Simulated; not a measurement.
# Cu2O2, BLYP: a self-consistent calculation at fixed positions

Program: an electronic-structure code (development build), plane waves with its own PAW datasets. The cell matches entry 9015924 of the Crystallography Open Database, at 1.004 times its volume per atom.

## Input

Lengths are in Å, energies in eV and positions fractional. Keys for the starting density, mixing and convergence are left out.

```yaml
crystal:
  lattice:
    - [2.344827, 1.716763, 0.0]
    - [2.344827, -1.716763, 0.0]
    - [0.830884, 0.0, -5.069127]
  atoms:
    - { symbol: Cu, position: [0.5, 0.0, 0.0] }
    - { symbol: Cu, position: [0.0, 0.5, 0.5] }
    - { symbol: O, position: [0.4281, 0.5719, 0.75] }
    - { symbol: O, position: [0.5719, 0.4281, 0.25] }
kpoints:
  mp_grid: { grid: [6, 6, 4], shift: [0.5, 0.5, 0.5] }
magnetization:
  spin_polarized: false
scf:
  occupations: { method: gaussian, width: 0.1717 }
  lower_state_search: "off"
hamiltonian:
  pseudopotentials: { kind: paw }
  xc: blyp
basis:
  ecutwfc: 420
```

## Result

- Free energy: -14404.5359 eV per cell, -3601.1340 eV per atom (its zero depends on the PAW datasets)
- Energy extrapolated to zero smearing: -14404.5191 eV per cell
- Valence electrons: 50
- k-points at the start of the run: 42
- Spin: not polarised

Electrons near each atom are the smooth valence density's integral over a sphere (radii in Å: Cu 1.40, O 0.95). The spheres may overlap, only waves up to 11 Å⁻¹ are summed, and the values aren't ionic charges.

| Atom | Electrons |
|---|---|
| Cu 1 | 19.06 |
| Cu 2 | 19.06 |
| O 3 | 5.68 |
| O 4 | 5.68 |

Long-wave Fourier components of the smooth valence density, as its integral over the cell times exp(-iG·r), in electrons:

| h k l | d, Å | Re | Im |
|---|---|---|---|
| 0 1 0 | 2.757 | -7.49 | 0.00 |
| 1 0 0 | 2.757 | -7.49 | 0.00 |
| 0 0 2 | 2.535 | 18.8 | 0.00 |
| 0 1 1 | 2.527 | 23.2 | 0.00 |
| 1 0 1 | 2.527 | -23.2 | 0.00 |
| 0 1 -1 | 2.330 | 28.5 | 0.00 |
| 1 0 -1 | 2.330 | -28.5 | 0.00 |
| 1 1 0 | 2.314 | -18.1 | 0.00 |
| 0 1 2 | 1.963 | 5.29 | 0.00 |
| 1 0 2 | 1.963 | 5.29 | 0.00 |
| 1 1 2 | 1.866 | -27.0 | 0.00 |
| 0 1 -2 | 1.782 | 4.59 | 0.00 |
| 1 0 -2 | 1.782 | 4.59 | 0.00 |
| 1 -1 0 | 1.717 | -17.0 | 0.00 |

This state isn't known to be the ground state.
